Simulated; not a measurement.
# Br2H2Ca2, r2SCAN: a self-consistent calculation at fixed positions

Program: an electronic-structure code (development build), plane waves with its own PAW datasets. The cell is a known structure type with other elements put in, then strained and with its atoms displaced. It was generated, and needn't be a real material.

## Input

Lengths are in Å, energies in eV and positions fractional. Keys for the starting density, mixing and convergence are left out.

```yaml
crystal:
  lattice:
    - [4.063506, -0.001355, -0.013726]
    - [-0.001355, 3.979568, -0.017876]
    - [-0.024414, -0.031794, 7.23484]
  atoms:
    - { symbol: Br, position: [0.237152, 0.276068, 0.64386] }
    - { symbol: Br, position: [0.779428, 0.744349, 0.358436] }
    - { symbol: H, position: [0.774451, 0.228785, 0.978109] }
    - { symbol: H, position: [0.255082, 0.745584, 0.007367] }
    - { symbol: Ca, position: [0.274701, 0.251238, 0.190377] }
    - { symbol: Ca, position: [0.757375, 0.791253, 0.815451] }
kpoints:
  mp_grid: { grid: [5, 5, 3], shift: [0.5, 0.5, 0.5] }
magnetization:
  spin_polarized: false
scf:
  occupations: { method: fermi_dirac }
  lower_state_search: "off"
hamiltonian:
  pseudopotentials: { kind: paw }
  xc: r2scan
basis:
  ecutwfc: 500
```

## Result

- Free energy: -9269.7953 eV per cell, -1544.9659 eV per atom (its zero depends on the PAW datasets)
- Energy extrapolated to zero smearing: -9269.7953 eV per cell
- Valence electrons: 36
- k-points at the start of the run: 38
- Spin: not polarised

Electrons near each atom are the smooth valence density's integral over a sphere (radii in Å: Br 1.40, H 0.66, Ca 1.40). The spheres may overlap, only waves up to 11 Å⁻¹ are summed, and the values aren't ionic charges.

| Atom | Electrons |
|---|---|
| Br 1 | 6.16 |
| Br 2 | 6.16 |
| H 3 | 0.67 |
| H 4 | 0.66 |
| Ca 5 | 8.31 |
| Ca 6 | 8.36 |

Long-wave Fourier components of the smooth valence density, as its integral over the cell times exp(-iG·r), in electrons:

| h k l | d, Å | Re | Im |
|---|---|---|---|
| 0 0 1 | 7.234 | 1.11 | 0.04 |
| 1 0 0 | 4.063 | 0.54 | 0.01 |
| 0 1 0 | 3.979 | 0.94 | -0.16 |
| 0 0 2 | 3.617 | -8.93 | 0.52 |
| 1 0 -1 | 3.553 | 5.11 | -0.67 |
| 1 0 1 | 3.533 | -6.62 | 1.12 |
| 0 1 -1 | 3.500 | 6.58 | -1.08 |
| 0 1 1 | 3.474 | -4.22 | 1.23 |
| 1 -1 0 | 2.844 | 14.0 | 0.68 |
| 1 1 0 | 2.842 | -13.9 | 3.05 |
| 1 0 -2 | 2.711 | 12.4 | -0.72 |
| 1 0 2 | 2.693 | -11.5 | 1.23 |
| 0 1 -2 | 2.689 | 10.6 | -0.85 |
| 0 1 2 | 2.665 | -11.7 | 1.72 |

This state isn't known to be the ground state.
